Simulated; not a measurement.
# Pd5Ce, PBE: a self-consistent calculation at fixed positions

Program: an electronic-structure code (development build), plane waves with its own PAW datasets. The cell matches entry 1525516 of the Crystallography Open Database, at 1.031 times its volume per atom.

## Input

Lengths are in Å, energies in eV and positions fractional. Keys for the starting density, mixing and convergence are left out.

```yaml
crystal:
  lattice:
    - [2.71412, 4.700989, 0.0]
    - [-2.71412, 4.700989, 0.0]
    - [0.0, 0.0, 4.219944]
  atoms:
    - { symbol: Pd, position: [0.3333, 0.3334, 0.0] }
    - { symbol: Pd, position: [0.6666, 0.6667, 0.0] }
    - { symbol: Ce, position: [0.0, 0.0, 0.0] }
    - { symbol: Pd, position: [0.5, 0.5, 0.5] }
    - { symbol: Pd, position: [0.5, 0.0, 0.5] }
    - { symbol: Pd, position: [0.0, 0.5, 0.5] }
kpoints:
  mp_grid: { grid: [4, 4, 4], shift: [0.0, 0.0, 0.0] }
magnetization:
  spin_polarized: false
scf:
  occupations: { method: fermi_dirac }
  lower_state_search: "off"
hamiltonian:
  pseudopotentials: { kind: paw }
  xc: pbe
basis:
  ecutwfc: 420
```

## Result

- Free energy: -41442.7832 eV per cell, -6907.1305 eV per atom (its zero depends on the PAW datasets)
- Energy extrapolated to zero smearing: -41442.6240 eV per cell
- Valence electrons: 102
- k-points at the start of the run: 21
- Spin: not polarised

Electrons near each atom are the smooth valence density's integral over a sphere (radii in Å: Pd 1.40, Ce 1.40). The spheres may overlap, only waves up to 11 Å⁻¹ are summed, and the values aren't ionic charges.

| Atom | Electrons |
|---|---|
| Pd 1 | 17.47 |
| Pd 2 | 17.47 |
| Ce 3 | 9.23 |
| Pd 4 | 17.45 |
| Pd 5 | 17.45 |
| Pd 6 | 17.45 |

Long-wave Fourier components of the smooth valence density, as the integral over the cell of the density times exp(-iG·r), in electrons:

| h k l | d, Å | Re | Im |
|---|---|---|---|
| 0 1 0 | 4.701 | -22.1 | 0.00 |
| 1 0 0 | 4.701 | -22.1 | 0.00 |
| 1 1 0 | 4.701 | -22.1 | 0.00 |
| 0 0 1 | 4.220 | -7.18 | 0.00 |
| 0 1 1 | 3.140 | 4.89 | 0.00 |
| 0 1 -1 | 3.140 | 4.89 | 0.00 |
| 1 0 1 | 3.140 | 4.89 | 0.00 |
| 1 0 -1 | 3.140 | 4.89 | 0.00 |
| 1 1 1 | 3.140 | 4.90 | 0.00 |
| 1 1 -1 | 3.140 | 4.90 | 0.00 |
| 1 -1 0 | 2.714 | 14.3 | 0.01 |
| 1 2 0 | 2.714 | 14.3 | -0.01 |
| 2 1 0 | 2.714 | 14.3 | 0.01 |
| 0 2 0 | 2.350 | 20.9 | 0.01 |

This state isn't known to be the ground state. Spin polarisation was switched off, and a magnetic state may lie much lower.
